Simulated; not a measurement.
# VCl2, PBE: a self-consistent calculation at fixed positions

Program: an electronic-structure code (development build), plane waves with its own PAW datasets. The cell is strained, with displaced atoms. It was generated, and needn't be a real material.

## Input

Lengths are in Å, energies in eV and positions fractional. Keys for the starting density, mixing and convergence are left out.

```yaml
crystal:
  lattice:
    - [1.786958, 3.121944, -0.072133]
    - [-1.857647, 3.162756, 0.005012]
    - [-0.124932, -0.062757, 5.862894]
  atoms:
    - { symbol: V, position: [0.058325, 0.995336, 0.019109] }
    - { symbol: Cl, position: [0.289572, 0.329152, 0.253161] }
    - { symbol: Cl, position: [0.635631, 0.757191, 0.715295] }
kpoints:
  mp_grid: { grid: [6, 6, 3], shift: [0.0, 0.5, 0.5] }
magnetization:
  spin_polarized: false
scf:
  occupations: { method: fermi_dirac }
  lower_state_search: "off"
hamiltonian:
  pseudopotentials: { kind: paw }
  xc: pbe
basis:
  ecutwfc: 420
```

## Result

- Free energy: -5072.9793 eV per cell, -1690.9931 eV per atom (its zero depends on the PAW datasets)
- Energy extrapolated to zero smearing: -5072.8856 eV per cell
- Valence electrons: 27
- k-points at the start of the run: 54
- Spin: not polarised

Electrons near each atom are the smooth valence density's integral over a sphere (radii in Å: V 1.40, Cl 1.28). The spheres may overlap, only waves up to 11 Å⁻¹ are summed, and the values aren't ionic charges.

| Atom | Electrons |
|---|---|
| V 1 | 11.84 |
| Cl 2 | 6.27 |
| Cl 3 | 6.16 |

Long-wave Fourier components of the smooth valence density, as the integral over the cell of the density times exp(-iG·r), in electrons:

| h k l | d, Å | Re | Im |
|---|---|---|---|
| 0 0 1 | 5.858 | 9.73 | -1.43 |
| 0 1 0 | 3.183 | 6.99 | 0.73 |
| 1 1 0 | 3.141 | 2.43 | -2.68 |
| 1 0 0 | 3.119 | 4.61 | -3.88 |
| 0 0 2 | 2.929 | 1.47 | -3.32 |
| 0 1 1 | 2.828 | 2.00 | 0.32 |
| 1 0 -1 | 2.809 | 13.5 | -1.15 |
| 1 1 -1 | 2.794 | 4.24 | -1.26 |
| 0 1 -1 | 2.766 | 13.4 | -1.00 |
| 1 1 1 | 2.743 | 11.3 | -3.18 |
| 1 0 1 | 2.700 | 2.13 | -5.28 |
| 1 0 -2 | 2.188 | 7.32 | -0.72 |
| 0 1 2 | 2.184 | 7.76 | -1.43 |
| 1 1 -2 | 2.166 | 9.41 | -1.35 |

This state isn't known to be the ground state.
